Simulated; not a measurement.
# PbCu6O8, PBE: a self-consistent calculation at fixed positions

Program: an electronic-structure code (development build), plane waves with its own PAW datasets. The cell is disordered. It was generated, and needn't be a real material.

## Input

Lengths are in Å, energies in eV and positions fractional. Keys for the starting density, mixing and convergence are left out.

```yaml
crystal:
  lattice:
    - [6.31813, -0.677047, -0.555729]
    - [-0.140765, 5.699807, 0.137644]
    - [1.188762, 0.155948, 4.696748]
  atoms:
    - { symbol: Pb, position: [0.199316, 0.248094, 0.51116] }
    - { symbol: Cu, position: [0.493751, 0.86471, 0.186958] }
    - { symbol: Cu, position: [0.54799, 0.33109, 0.095201] }
    - { symbol: Cu, position: [0.986735, 0.702213, 0.370364] }
    - { symbol: Cu, position: [0.262758, 0.790925, 0.71156] }
    - { symbol: Cu, position: [0.134446, 0.09765, 0.040761] }
    - { symbol: Cu, position: [0.780873, 0.978411, 0.726447] }
    - { symbol: O, position: [0.264549, 0.54983, 0.165506] }
    - { symbol: O, position: [0.529402, 0.116539, 0.513928] }
    - { symbol: O, position: [0.63736, 0.38552, 0.634096] }
    - { symbol: O, position: [0.817082, 0.351409, 0.321161] }
    - { symbol: O, position: [0.813847, 0.994491, 0.267598] }
    - { symbol: O, position: [0.897195, 0.390283, 0.716645] }
    - { symbol: O, position: [0.564929, 0.665175, 0.557662] }
    - { symbol: O, position: [0.330638, 0.445193, 0.839115] }
kpoints:
  mp_grid: { grid: [3, 3, 4], shift: [0.5, 0.5, 0.5] }
magnetization:
  spin_polarized: false
scf:
  occupations: { method: fermi_dirac }
  lower_state_search: "off"
hamiltonian:
  pseudopotentials: { kind: paw }
  xc: pbe
basis:
  ecutwfc: 420
```

## Result

- Free energy: -56167.2690 eV per cell, -3744.4846 eV per atom (its zero depends on the PAW datasets)
- Energy extrapolated to zero smearing: -56167.1221 eV per cell
- Valence electrons: 176
- k-points at the start of the run: 18
- Spin: not polarised

Electrons near each atom are the smooth valence density's integral over a sphere (radii in Å: Pb 1.40, Cu 1.40, O 0.95). The spheres may overlap, only waves up to 11 Å⁻¹ are summed, and the values aren't ionic charges.

| Atom | Electrons |
|---|---|
| Pb 1 | 12.20 |
| Cu 2 | 18.37 |
| Cu 3 | 18.37 |
| Cu 4 | 18.33 |
| Cu 5 | 18.35 |
| Cu 6 | 18.51 |
| Cu 7 | 18.21 |
| O 8 | 5.50 |
| O 9 | 5.50 |
| O 10 | 5.36 |
| O 11 | 5.40 |
| O 12 | 5.43 |
| O 13 | 5.44 |
| O 14 | 5.42 |
| O 15 | 5.55 |

Long-wave Fourier components of the smooth valence density, as the integral over the cell of the density times exp(-iG·r), in electrons:

| h k l | d, Å | Re | Im |
|---|---|---|---|
| 1 0 0 | 6.237 | -7.92 | -8.00 |
| 0 1 0 | 5.638 | 18.8 | 2.00 |
| 0 0 1 | 4.776 | -3.95 | -6.57 |
| 1 -1 0 | 4.514 | -2.36 | -0.82 |
| 1 0 1 | 4.132 | -12.7 | -6.33 |
| 1 1 0 | 3.915 | 12.6 | 8.34 |
| 0 1 1 | 3.780 | 6.73 | -12.2 |
| 1 0 -1 | 3.525 | -16.3 | -16.4 |
| 0 1 -1 | 3.522 | 8.58 | -22.5 |
| 1 -1 1 | 3.385 | -0.16 | 1.16 |
| 1 1 1 | 3.283 | 12.9 | 7.29 |
| 1 -1 -1 | 3.185 | 28.8 | 1.61 |
| 2 0 0 | 3.119 | 0.28 | -9.70 |
| 2 -1 0 | 2.910 | 7.55 | -10.7 |

This state isn't known to be the ground state.
